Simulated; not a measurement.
# Ag28Sc7, r2SCAN: a self-consistent calculation at fixed positions

Program: an electronic-structure code (development build), plane waves with its own PAW datasets. The cell is a slab in vacuum. It was generated, and needn't be a real material.

## Input

Lengths are in Å, energies in eV and positions fractional. Keys for the starting density, mixing and convergence are left out.

```yaml
crystal:
  lattice:
    - [4.007987, 0.0, 0.0]
    - [2.008094, 4.593964, 0.0]
    - [0.0, 0.0, 43.757327]
  atoms:
    - { symbol: Ag, position: [0.166977, 0.811232, 0.052537] }
    - { symbol: Ag, position: [0.675103, 0.781445, 0.156144] }
    - { symbol: Ag, position: [0.188618, 0.805313, 0.259063] }
    - { symbol: Ag, position: [0.700083, 0.758486, 0.365708] }
    - { symbol: Ag, position: [0.242814, 0.783817, 0.468786] }
    - { symbol: Ag, position: [0.760119, 0.776088, 0.573574] }
    - { symbol: Ag, position: [0.283715, 0.769586, 0.68114] }
    - { symbol: Ag, position: [0.84578, 0.398675, 0.075296] }
    - { symbol: Ag, position: [0.386875, 0.408181, 0.177241] }
    - { symbol: Ag, position: [0.927525, 0.374081, 0.281179] }
    - { symbol: Ag, position: [0.419282, 0.365544, 0.386031] }
    - { symbol: Ag, position: [0.949914, 0.368197, 0.490709] }
    - { symbol: Ag, position: [0.447954, 0.367459, 0.595257] }
    - { symbol: Ag, position: [0.972389, 0.365052, 0.699794] }
    - { symbol: Ag, position: [0.448002, 0.215703, 0.029739] }
    - { symbol: Ag, position: [0.950295, 0.201815, 0.135969] }
    - { symbol: Ag, position: [0.47323, 0.203812, 0.240576] }
    - { symbol: Ag, position: [0.016213, 0.170971, 0.344994] }
    - { symbol: Ag, position: [0.552421, 0.190495, 0.449891] }
    - { symbol: Ag, position: [0.049922, 0.143982, 0.553696] }
    - { symbol: Ag, position: [0.588976, 0.163592, 0.657366] }
    - { symbol: Ag, position: [0.730222, 0.607799, 0.011408] }
    - { symbol: Ag, position: [0.255846, 0.601094, 0.113567] }
    - { symbol: Ag, position: [0.791707, 0.597246, 0.218244] }
    - { symbol: Ag, position: [0.31842, 0.577655, 0.322423] }
    - { symbol: Ag, position: [0.8358, 0.578652, 0.429686] }
    - { symbol: Ag, position: [0.345451, 0.573045, 0.533961] }
    - { symbol: Ag, position: [0.857412, 0.567293, 0.636823] }
    - { symbol: Sc, position: [0.575472, 0.984781, 0.093356] }
    - { symbol: Sc, position: [0.089989, 0.985539, 0.197361] }
    - { symbol: Sc, position: [0.611283, 0.995049, 0.303285] }
    - { symbol: Sc, position: [0.126871, 0.966189, 0.407625] }
    - { symbol: Sc, position: [0.628711, 0.97716, 0.512533] }
    - { symbol: Sc, position: [0.161484, 0.96544, 0.616521] }
    - { symbol: Sc, position: [0.695423, 0.953865, 0.721709] }
kpoints:
  mp_grid: { grid: [5, 4, 1], shift: [0.0, 0.0, 0.0] }
magnetization:
  spin_polarized: false
scf:
  occupations: { method: gaussian, width: 0.0209 }
  lower_state_search: "off"
hamiltonian:
  pseudopotentials: { kind: paw }
  xc: r2scan
basis:
  ecutwfc: 500
```

## Result

- Free energy: -227896.4412 eV per cell, -6511.3269 eV per atom (its zero depends on the PAW datasets)
- Energy extrapolated to zero smearing: -227896.4386 eV per cell
- Valence electrons: 609
- k-points at the start of the run: 11
- Spin: not polarised

Electrons near each atom are the smooth valence density's integral over a sphere (radii in Å: Ag 1.40, Sc 1.40). The spheres may overlap, only waves up to 11 Å⁻¹ are summed, and the values aren't ionic charges.

| Atom | Electrons |
|---|---|
| Ag 1 | 18.19 |
| Ag 2 | 18.25 |
| Ag 3 | 18.23 |
| Ag 4 | 18.23 |
| Ag 5 | 18.24 |
| Ag 6 | 18.27 |
| Ag 7 | 18.20 |
| Ag 8 | 18.25 |
| Ag 9 | 18.25 |
| Ag 10 | 18.25 |
| Ag 11 | 18.22 |
| Ag 12 | 18.23 |
| Ag 13 | 18.23 |
| Ag 14 | 18.16 |
| Ag 15 | 18.06 |
| Ag 16 | 18.23 |
| Ag 17 | 18.24 |
| Ag 18 | 18.24 |
| Ag 19 | 18.25 |
| Ag 20 | 18.27 |
| Ag 21 | 18.22 |
| Ag 22 | 18.00 |
| Ag 23 | 18.26 |
| Ag 24 | 18.24 |
| Ag 25 | 18.22 |
| Ag 26 | 18.25 |
| Ag 27 | 18.23 |
| Ag 28 | 18.22 |
| Sc 29 | 9.58 |
| Sc 30 | 9.57 |
| Sc 31 | 9.56 |
| Sc 32 | 9.56 |
| Sc 33 | 9.58 |
| Sc 34 | 9.57 |
| Sc 35 | 9.33 |

Long-wave Fourier components of the smooth valence density, as its integral over the cell times exp(-iG·r), in electrons:

| h k l | d, Å | Re | Im |
|---|---|---|---|
| 0 0 1 | 43.757 | -127 | -151 |
| 0 0 2 | 21.879 | 22.1 | -131 |
| 0 0 3 | 14.586 | 41.4 | -26.2 |
| 0 0 4 | 10.939 | -13.9 | -4.89 |
| 0 0 5 | 8.752 | -16.6 | -44.2 |
| 0 0 6 | 7.293 | 19.5 | -37.5 |
| 0 0 7 | 6.251 | 18.0 | -1.84 |
| 0 0 8 | 5.470 | -14.9 | -9.18 |
| 0 0 9 | 4.862 | 16.9 | -61.8 |
| 0 1 0 | 4.594 | -49.3 | -3.41 |
| 0 1 1 | 4.569 | 1.33 | 28.9 |
| 0 1 -1 | 4.569 | 0.36 | -12.2 |
| 0 1 2 | 4.496 | -6.07 | 13.6 |
| 0 1 -2 | 4.496 | -11.2 | -5.14 |

This state isn't known to be the ground state.
